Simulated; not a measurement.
# ZrRb2Cl6, a composed functional: a self-consistent calculation at fixed positions

Program: an electronic-structure code (development build), plane waves with its own PAW datasets. The cell is disordered. It was generated, and needn't be a real material.

## Input

Lengths are in Å, energies in eV and positions fractional. Keys for the starting density, mixing and convergence are left out.

```yaml
crystal:
  lattice:
    - [6.164031, 0.301822, -0.988318]
    - [-0.52463, 7.046032, -0.101999]
    - [0.404339, -1.262919, 6.145576]
  atoms:
    - { symbol: Zr, position: [0.796572, 0.144983, 0.721501] }
    - { symbol: Rb, position: [0.889153, 0.646917, 0.100214] }
    - { symbol: Rb, position: [0.369958, 0.264421, 0.115163] }
    - { symbol: Cl, position: [0.394105, 0.79492, 0.105421] }
    - { symbol: Cl, position: [0.136503, 0.851144, 0.755934] }
    - { symbol: Cl, position: [0.296097, 0.084152, 0.549879] }
    - { symbol: Cl, position: [0.260459, 0.505684, 0.722059] }
    - { symbol: Cl, position: [0.432883, 0.690919, 0.471846] }
    - { symbol: Cl, position: [0.887543, 0.245689, 0.294275] }
kpoints:
  mp_grid: { grid: [3, 3, 3], shift: [0.0, 0.5, 0.5] }
magnetization:
  spin_polarized: false
scf:
  occupations: { method: cold, width: 0.1725 }
  lower_state_search: "off"
hamiltonian:
  pseudopotentials: { kind: paw }
  xc: { exchange: r2scan, correlation: pbesol }
basis:
  ecutwfc: 500
```

## Result

- Free energy: -17295.0780 eV per cell, -1921.6753 eV per atom (its zero depends on the PAW datasets)
- Energy extrapolated to zero smearing: -17295.0763 eV per cell
- Valence electrons: 72
- k-points at the start of the run: 14
- Spin: not polarised

Electrons near each atom are the smooth valence density's integral over a sphere (radii in Å: Zr 1.40, Rb 1.40, Cl 1.28). The spheres may overlap, only waves up to 11 Å⁻¹ are summed, and the values aren't ionic charges.

| Atom | Electrons |
|---|---|
| Zr 1 | 9.55 |
| Rb 2 | 7.46 |
| Rb 3 | 7.47 |
| Cl 4 | 6.17 |
| Cl 5 | 6.20 |
| Cl 6 | 6.20 |
| Cl 7 | 6.19 |
| Cl 8 | 6.12 |
| Cl 9 | 6.18 |

Long-wave Fourier components of the smooth valence density, as the integral over the cell of the density times exp(-iG·r), in electrons:

| h k l | d, Å | Re | Im |
|---|---|---|---|
| 0 1 0 | 6.887 | 3.37 | -1.67 |
| 1 0 0 | 6.212 | -0.47 | -10.3 |
| 0 0 1 | 6.098 | -0.03 | 3.55 |
| 0 1 -1 | 5.173 | -5.51 | -2.39 |
| 1 -1 0 | 4.723 | -7.18 | 4.22 |
| 1 0 -1 | 4.609 | -1.08 | -2.06 |
| 1 1 0 | 4.510 | 8.56 | -1.55 |
| 1 0 1 | 4.133 | 5.19 | 6.75 |
| 0 1 1 | 4.132 | -3.89 | 9.29 |
| 1 1 -1 | 4.092 | 2.45 | -5.28 |
| 1 -1 1 | 3.868 | -2.88 | -10.3 |
| 1 -1 -1 | 3.613 | 4.66 | -5.38 |
| 0 2 0 | 3.443 | -13.4 | -10.9 |
| 0 2 -1 | 3.333 | -7.68 | -6.03 |

This state isn't known to be the ground state.
